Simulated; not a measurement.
# Sm2Cs2Cd2Se6, PBE: a self-consistent calculation at fixed positions

Program: an electronic-structure code (development build), plane waves with its own PAW datasets. The cell matches entry 4313791 of the Crystallography Open Database, at 0.977 times its volume per atom.

## Input

Lengths are in Å, energies in eV and positions fractional. Keys for the starting density, mixing and convergence are left out.

```yaml
crystal:
  lattice:
    - [4.265778, 0.0, 0.0]
    - [2.132889, -7.82777, 0.0]
    - [0.0, 0.0, -11.113148]
  atoms:
    - { symbol: Sm, position: [0.0, 0.0, 0.0] }
    - { symbol: Sm, position: [0.0, 0.0, 0.5] }
    - { symbol: Cs, position: [0.74249, 0.51502, 0.75] }
    - { symbol: Cs, position: [0.25751, 0.48498, 0.25] }
    - { symbol: Cd, position: [0.45927, 0.08146, 0.75] }
    - { symbol: Cd, position: [0.54073, 0.91854, 0.25] }
    - { symbol: Se, position: [0.37827, 0.24346, 0.9512] }
    - { symbol: Se, position: [0.62173, 0.75654, 0.4512] }
    - { symbol: Se, position: [0.62173, 0.75654, 0.0488] }
    - { symbol: Se, position: [0.37827, 0.24346, 0.5488] }
    - { symbol: Se, position: [0.06034, 0.87932, 0.75] }
    - { symbol: Se, position: [0.93966, 0.12068, 0.25] }
kpoints:
  mp_grid: { grid: [5, 3, 2], shift: [0.0, 0.5, 0.5] }
magnetization:
  spin_polarized: false
scf:
  occupations: { method: fermi_dirac }
  lower_state_search: "off"
hamiltonian:
  pseudopotentials: { kind: paw }
  xc: pbe
basis:
  ecutwfc: 420
```

## Result

- Free energy: -77160.9060 eV per cell, -6430.0755 eV per atom (its zero depends on the PAW datasets)
- Energy extrapolated to zero smearing: -77160.0974 eV per cell
- Valence electrons: 186
- k-points at the start of the run: 8
- Spin: not polarised

Electrons near each atom are the smooth valence density's integral over a sphere (radii in Å: Sm 1.40, Cs 1.40, Cd 1.40, Se 1.40). The spheres may overlap, only waves up to 11 Å⁻¹ are summed, and the values aren't ionic charges.

| Atom | Electrons |
|---|---|
| Sm 1 | 13.66 |
| Sm 2 | 13.66 |
| Cs 3 | 6.72 |
| Cs 4 | 6.72 |
| Cd 5 | 18.89 |
| Cd 6 | 18.89 |
| Se 7 | 15.07 |
| Se 8 | 15.07 |
| Se 9 | 15.07 |
| Se 10 | 15.07 |
| Se 11 | 15.12 |
| Se 12 | 15.12 |

Long-wave Fourier components of the smooth valence density, as its integral over the cell times exp(-iG·r), in electrons:

| h k l | d, Å | Re | Im |
|---|---|---|---|
| 0 1 0 | 7.828 | 70.5 | 0.00 |
| 0 1 1 | 6.400 | 14.0 | 0.00 |
| 0 1 -1 | 6.400 | -14.0 | 0.00 |
| 0 0 2 | 5.557 | -3.50 | 0.00 |
| 0 1 2 | 4.531 | -12.3 | 0.00 |
| 0 1 -2 | 4.531 | -12.3 | 0.00 |
| 1 0 0 | 4.116 | -22.4 | 0.00 |
| 1 1 0 | 4.116 | -22.4 | 0.00 |
| 0 2 0 | 3.914 | -2.53 | 0.00 |
| 1 0 1 | 3.860 | 18.7 | 0.00 |
| 1 0 -1 | 3.860 | -18.7 | 0.00 |
| 1 1 1 | 3.860 | -18.7 | 0.00 |
| 1 1 -1 | 3.860 | 18.7 | 0.00 |
| 0 2 1 | 3.692 | 4.02 | 0.00 |

This state isn't known to be the ground state.
